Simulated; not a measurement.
# Zr4B7, a composed functional: a self-consistent calculation at fixed positions

Program: an electronic-structure code (development build), plane waves with its own PAW datasets. The cell is a crystal's, with a point defect. It was generated, and needn't be a real material.

## Input

Lengths are in Å, energies in eV and positions fractional. Keys for the starting density, mixing and convergence are left out.

```yaml
crystal:
  lattice:
    - [3.145492, 5.484108, 0.028003]
    - [-3.232835, 5.534535, -0.088296]
    - [0.064672, -0.019357, 3.519512]
  atoms:
    - { symbol: Zr, position: [0.007584, 0.990314, 0.001057] }
    - { symbol: Zr, position: [0.997027, 0.499679, 0.99371] }
    - { symbol: Zr, position: [0.491492, 0.007199, 0.00633] }
    - { symbol: Zr, position: [0.502877, 0.49279, 0.989394] }
    - { symbol: B, position: [0.17282, 0.166497, 0.497782] }
    - { symbol: B, position: [0.170552, 0.664292, 0.498726] }
    - { symbol: B, position: [0.662547, 0.171986, 0.490408] }
    - { symbol: B, position: [0.664391, 0.671253, 0.496183] }
    - { symbol: B, position: [0.330984, 0.83914, 0.489926] }
    - { symbol: B, position: [0.843497, 0.323343, 0.503971] }
    - { symbol: B, position: [0.823143, 0.838468, 0.508941] }
kpoints:
  mp_grid: { grid: [4, 3, 5], shift: [0.0, 0.0, 0.5] }
magnetization:
  spin_polarized: false
scf:
  occupations: { method: fermi_dirac }
  lower_state_search: "off"
hamiltonian:
  pseudopotentials: { kind: paw }
  xc: { exchange: { rpw86: 0.12, slater: 0.88 }, correlation: lyp }
basis:
  ecutwfc: 420
```

## Result

- Free energy: -17255.3390 eV per cell, -1568.6672 eV per atom (its zero depends on the PAW datasets)
- Energy extrapolated to zero smearing: -17255.2618 eV per cell
- Valence electrons: 69
- k-points at the start of the run: 31
- Spin: not polarised

Electrons near each atom are the smooth valence density's integral over a sphere (radii in Å: Zr 1.40, B 1.15). The spheres may overlap, only waves up to 11 Å⁻¹ are summed, and the values aren't ionic charges.

| Atom | Electrons |
|---|---|
| Zr 1 | 10.37 |
| Zr 2 | 10.29 |
| Zr 3 | 10.33 |
| Zr 4 | 10.29 |
| B 5 | 3.06 |
| B 6 | 2.97 |
| B 7 | 3.00 |
| B 8 | 3.15 |
| B 9 | 3.20 |
| B 10 | 3.15 |
| B 11 | 3.15 |

Long-wave Fourier components of the smooth valence density, as its integral over the cell times exp(-iG·r), in electrons:

| h k l | d, Å | Re | Im |
|---|---|---|---|
| 0 1 0 | 5.555 | 1.43 | 1.60 |
| 1 1 0 | 5.509 | 1.01 | -1.99 |
| 1 0 0 | 5.481 | 1.01 | 1.30 |
| 0 0 1 | 3.518 | 16.0 | 0.27 |
| 1 2 0 | 3.204 | -1.59 | 0.11 |
| 1 -1 0 | 3.187 | -1.57 | -1.59 |
| 2 1 0 | 3.161 | -1.55 | -0.35 |
| 0 1 -1 | 3.023 | -0.81 | -0.25 |
| 1 0 1 | 2.996 | -0.67 | -1.22 |
| 1 1 -1 | 2.979 | -0.46 | 0.94 |
| 1 1 1 | 2.951 | -0.61 | 1.45 |
| 1 0 -1 | 2.926 | -0.36 | -1.52 |
| 0 1 1 | 2.923 | -0.75 | -2.08 |
| 0 2 0 | 2.777 | 17.0 | -0.38 |

This state isn't known to be the ground state.
